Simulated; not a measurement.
# Ga2Gd, r2SCAN: a self-consistent calculation at fixed positions

Program: an electronic-structure code (development build), plane waves with its own PAW datasets. The cell is a known structure type with other elements put in, then strained and with its atoms displaced. It was generated, and needn't be a real material.

## Input

Lengths are in Å, energies in eV and positions fractional. Keys for the starting density, mixing and convergence are left out.

```yaml
crystal:
  lattice:
    - [1.949946, 3.377201, 0.001866]
    - [-1.962453, 3.384422, -0.006735]
    - [0.010212, -0.003338, 4.649882]
  atoms:
    - { symbol: Ga, position: [0.204477, 0.366966, 0.554107] }
    - { symbol: Ga, position: [0.624246, 0.71873, 0.469268] }
    - { symbol: Gd, position: [0.997029, 0.044368, 0.957611] }
kpoints:
  mp_grid: { grid: [5, 5, 4], shift: [0.5, 0.5, 0.5] }
magnetization:
  spin_polarized: false
scf:
  occupations: { method: fermi_dirac, width: 0.0992 }
  lower_state_search: standard
hamiltonian:
  pseudopotentials: { kind: paw }
  xc: r2scan
basis:
  ecutwfc: 500
```

## Result

- Free energy: -16919.0942 eV per cell, -5639.6981 eV per atom (its zero depends on the PAW datasets)
- Energy extrapolated to zero smearing: -16919.0309 eV per cell
- Valence electrons: 44
- k-points at the start of the run: 50
- Spin: not polarised

Electrons near each atom are the smooth valence density's integral over a sphere (radii in Å: Ga 1.40, Gd 1.40). The spheres may overlap, only waves up to 11 Å⁻¹ are summed, and the values aren't ionic charges.

| Atom | Electrons |
|---|---|
| Ga 1 | 12.80 |
| Ga 2 | 12.69 |
| Gd 3 | 15.87 |

Long-wave Fourier components of the smooth valence density, as its integral over the cell times exp(-iG·r), in electrons:

| h k l | d, Å | Re | Im |
|---|---|---|---|
| 0 0 1 | 4.650 | -7.76 | 5.26 |
| 0 1 0 | 3.392 | 2.69 | -0.86 |
| 1 0 0 | 3.381 | 7.42 | -2.28 |
| 1 1 0 | 3.381 | -3.01 | -6.90 |
| 0 1 -1 | 2.746 | 11.6 | -5.70 |
| 1 0 1 | 2.739 | 17.0 | 6.59 |
| 1 1 -1 | 2.736 | 23.0 | 0.40 |
| 0 1 1 | 2.734 | 20.6 | -4.01 |
| 1 1 1 | 2.733 | 19.1 | 1.93 |
| 1 0 -1 | 2.731 | 9.12 | -2.54 |
| 0 0 2 | 2.325 | 20.0 | 2.16 |
| 1 -1 0 | 1.956 | 15.2 | 11.3 |
| 1 2 0 | 1.956 | 18.0 | -3.32 |
| 2 1 0 | 1.950 | 13.9 | 6.45 |

This state isn't known to be the ground state.
